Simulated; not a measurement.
# DyO6C3H3, PBE: a self-consistent calculation at fixed positions

Program: an electronic-structure code (development build), plane waves with its own PAW datasets. The cell is a crystal's, with a point defect. It was generated, and needn't be a real material.

## Input

Lengths are in Å, energies in eV and positions fractional. Keys for the starting density, mixing and convergence are left out.

```yaml
crystal:
  lattice:
    - [5.113605, 2.943068, 1.250801]
    - [-5.115217, 2.918452, 1.313167]
    - [-0.022124, -5.876119, 1.315183]
  atoms:
    - { symbol: Dy, position: [0.061689, 0.068461, 0.060937] }
    - { symbol: O, position: [0.190175, 0.190078, 0.78043] }
    - { symbol: O, position: [0.813371, 0.192482, 0.197665] }
    - { symbol: C, position: [0.187024, 0.79136, 0.191264] }
    - { symbol: O, position: [0.445211, 0.436316, 0.693726] }
    - { symbol: O, position: [0.759225, 0.491216, 0.502384] }
    - { symbol: O, position: [0.47119, 0.701971, 0.465629] }
    - { symbol: O, position: [0.466892, 0.455732, 0.916791] }
    - { symbol: C, position: [0.929105, 0.453139, 0.464495] }
    - { symbol: C, position: [0.484938, 0.919206, 0.452536] }
    - { symbol: H, position: [0.6987, 0.715557, 0.220379] }
    - { symbol: H, position: [0.193726, 0.675762, 0.681285] }
    - { symbol: H, position: [0.689036, 0.219084, 0.721277] }
kpoints:
  mp_grid: { grid: [5, 5, 5], shift: [0.5, 0.5, 0.5] }
magnetization:
  spin_polarized: false
scf:
  occupations: { method: fermi_dirac }
  lower_state_search: "off"
hamiltonian:
  pseudopotentials: { kind: paw }
  xc: pbe
basis:
  ecutwfc: 420
```

## Result

- Free energy: -14794.0611 eV per cell, -1138.0047 eV per atom (its zero depends on the PAW datasets)
- Energy extrapolated to zero smearing: -14793.6538 eV per cell
- Valence electrons: 71
- k-points at the start of the run: 63
- Spin: not polarised

Electrons near each atom are the smooth valence density's integral over a sphere (radii in Å: Dy 1.40, O 0.95, C 1.06, H 0.66). The spheres may overlap, only waves up to 11 Å⁻¹ are summed, and the values aren't ionic charges.

| Atom | Electrons |
|---|---|
| Dy 1 | 17.96 |
| O 2 | 6.27 |
| O 3 | 6.06 |
| C 4 | 4.11 |
| O 5 | 6.10 |
| O 6 | 6.03 |
| O 7 | 5.93 |
| O 8 | 6.79 |
| C 9 | 6.07 |
| C 10 | 5.18 |
| H 11 | 0.72 |
| H 12 | 1.11 |
| H 13 | 0.81 |

Long-wave Fourier components of the smooth valence density, as its integral over the cell times exp(-iG·r), in electrons:

| h k l | d, Å | Re | Im |
|---|---|---|---|
| 1 -1 0 | 5.114 | 18.8 | 2.51 |
| 1 0 -1 | 5.102 | 11.0 | 0.90 |
| 0 1 -1 | 5.081 | 14.7 | -0.34 |
| 0 1 0 | 3.560 | 1.57 | -9.75 |
| 0 0 1 | 3.560 | 3.86 | -2.42 |
| 1 0 0 | 3.535 | 3.82 | -5.11 |
| 2 -1 -1 | 2.954 | 0.14 | 4.54 |
| 1 -2 1 | 2.942 | -4.06 | -0.65 |
| 1 -1 -1 | 2.940 | 13.7 | -9.22 |
| 1 1 -2 | 2.936 | 3.38 | -4.11 |
| 1 -1 1 | 2.904 | 20.3 | 9.75 |
| 1 1 -1 | 2.900 | 18.7 | 7.95 |
| 2 -2 0 | 2.557 | 19.7 | -0.95 |
| 2 0 -2 | 2.551 | 18.9 | -2.14 |

This state isn't known to be the ground state.
